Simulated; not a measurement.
# Mn, r2SCAN: a self-consistent calculation at fixed positions

Program: an electronic-structure code (development build), plane waves with its own PAW datasets. The system is an isolated atom, molecule or cluster in a periodic box.

## Input

Lengths are in Å, energies in eV and positions fractional. Keys for the starting density, mixing and convergence are left out.

```yaml
crystal:
  lattice:
    - [8.524133, 0.0, 0.0]
    - [0.0, 10.112468, 0.0]
    - [0.0, 0.0, 8.872167]
  atoms:
    - { symbol: Mn, position: [0.82044, 0.067047, 0.333996] }
kpoints:
  mp_grid: { grid: [1, 1, 1], shift: [0.0, 0.0, 0.0] }
magnetization:
  spin_polarized: false
scf:
  occupations: { method: fermi_dirac, width: 0.0553 }
  lower_state_search: "off"
hamiltonian:
  pseudopotentials: { kind: paw }
  xc: r2scan
basis:
  ecutwfc: 500
```

## Result

- Free energy: -3895.2765 eV per cell, -3895.2765 eV per atom (its zero depends on the PAW datasets)
- Energy extrapolated to zero smearing: -3895.2076 eV per cell
- Valence electrons: 15
- k-points at the start of the run: 1
- Spin: not polarised

Electrons near each atom are the smooth valence density's integral over a sphere (radii in Å: Mn 1.40). The spheres may overlap, only waves up to 11 Å⁻¹ are summed, and the values aren't ionic charges.

| Atom | Electrons |
|---|---|
| Mn 1 | 13.70 |

Long-wave Fourier components of the smooth valence density, as its integral over the cell times exp(-iG·r), in electrons:

| h k l | d, Å | Re | Im |
|---|---|---|---|
| 0 1 0 | 10.113 | 13.1 | -5.87 |
| 0 0 1 | 8.872 | -7.14 | -12.2 |
| 1 0 0 | 8.524 | 6.05 | 12.7 |
| 0 1 1 | 6.669 | -11.1 | -7.95 |
| 0 1 -1 | 6.669 | -1.45 | 13.6 |
| 1 1 0 | 6.518 | 10.3 | 8.81 |
| 1 -1 0 | 6.518 | 0.29 | 13.6 |
| 1 0 1 | 6.147 | 7.59 | -11.1 |
| 1 0 -1 | 6.147 | -13.4 | -1.14 |
| 1 1 1 | 5.253 | 2.31 | -12.8 |
| 1 1 -1 | 5.253 | -12.2 | 4.28 |
| 1 -1 1 | 5.253 | 11.1 | -6.76 |
| 1 -1 -1 | 5.253 | -11.3 | -6.29 |
| 0 2 0 | 5.056 | 8.55 | -9.59 |

A later search on this cell and these settings reached a state 1.8 meV per atom lower, so the state above isn't the ground state.
